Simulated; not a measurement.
# O2La2S, PBE: a self-consistent calculation at fixed positions

Program: an electronic-structure code (development build), plane waves with its own PAW datasets. The cell matches entry 2106402 of the Crystallography Open Database, at 1.050 times its volume per atom.

## Input

Lengths are in Å, energies in eV and positions fractional. Keys for the starting density, mixing and convergence are left out.

```yaml
crystal:
  lattice:
    - [4.11494, 0.0, 0.0]
    - [-2.05747, 3.563646, 0.0]
    - [0.0, 0.0, 7.052005]
  atoms:
    - { symbol: O, position: [0.6667, 0.3333, 0.6287] }
    - { symbol: O, position: [0.3333, 0.6667, 0.3713] }
    - { symbol: La, position: [0.66667, 0.33333, 0.27929] }
    - { symbol: La, position: [0.33333, 0.66667, 0.72071] }
    - { symbol: S, position: [0.0, 0.0, 0.0] }
kpoints:
  mp_grid: { grid: [5, 5, 3], shift: [0.0, 0.0, 0.5] }
magnetization:
  spin_polarized: false
scf:
  occupations: { method: fermi_dirac }
  lower_state_search: "off"
hamiltonian:
  pseudopotentials: { kind: paw }
  xc: pbe
basis:
  ecutwfc: 420
```

## Result

- Free energy: -14547.9392 eV per cell, -2909.5878 eV per atom (its zero depends on the PAW datasets)
- Energy extrapolated to zero smearing: -14547.9392 eV per cell
- Valence electrons: 40
- k-points at the start of the run: 24
- Spin: not polarised

Electrons near each atom are the smooth valence density's integral over a sphere (radii in Å: O 0.95, La 1.40, S 1.32). The spheres may overlap, only waves up to 11 Å⁻¹ are summed, and the values aren't ionic charges.

| Atom | Electrons |
|---|---|
| O 1 | 5.65 |
| O 2 | 5.65 |
| La 3 | 8.19 |
| La 4 | 8.19 |
| S 5 | 5.37 |

Long-wave Fourier components of the smooth valence density, as its integral over the cell times exp(-iG·r), in electrons:

| h k l | d, Å | Re | Im |
|---|---|---|---|
| 0 0 1 | 7.052 | -5.91 | 0.00 |
| 0 1 0 | 3.564 | -6.82 | 0.00 |
| 1 0 0 | 3.564 | -6.82 | 0.00 |
| 1 -1 0 | 3.564 | -6.83 | 0.00 |
| 0 0 2 | 3.526 | -6.58 | 0.00 |
| 0 1 1 | 3.181 | 5.53 | 0.00 |
| 0 1 -1 | 3.181 | 8.73 | 0.00 |
| 1 0 1 | 3.181 | 8.73 | 0.00 |
| 1 0 -1 | 3.181 | 5.53 | 0.00 |
| 1 -1 1 | 3.181 | 5.53 | 0.00 |
| 1 -1 -1 | 3.181 | 8.73 | 0.00 |
| 0 1 2 | 2.506 | -0.42 | 0.00 |
| 0 1 -2 | 2.506 | 9.68 | 0.00 |
| 1 0 2 | 2.506 | 9.68 | 0.00 |

This state isn't known to be the ground state.
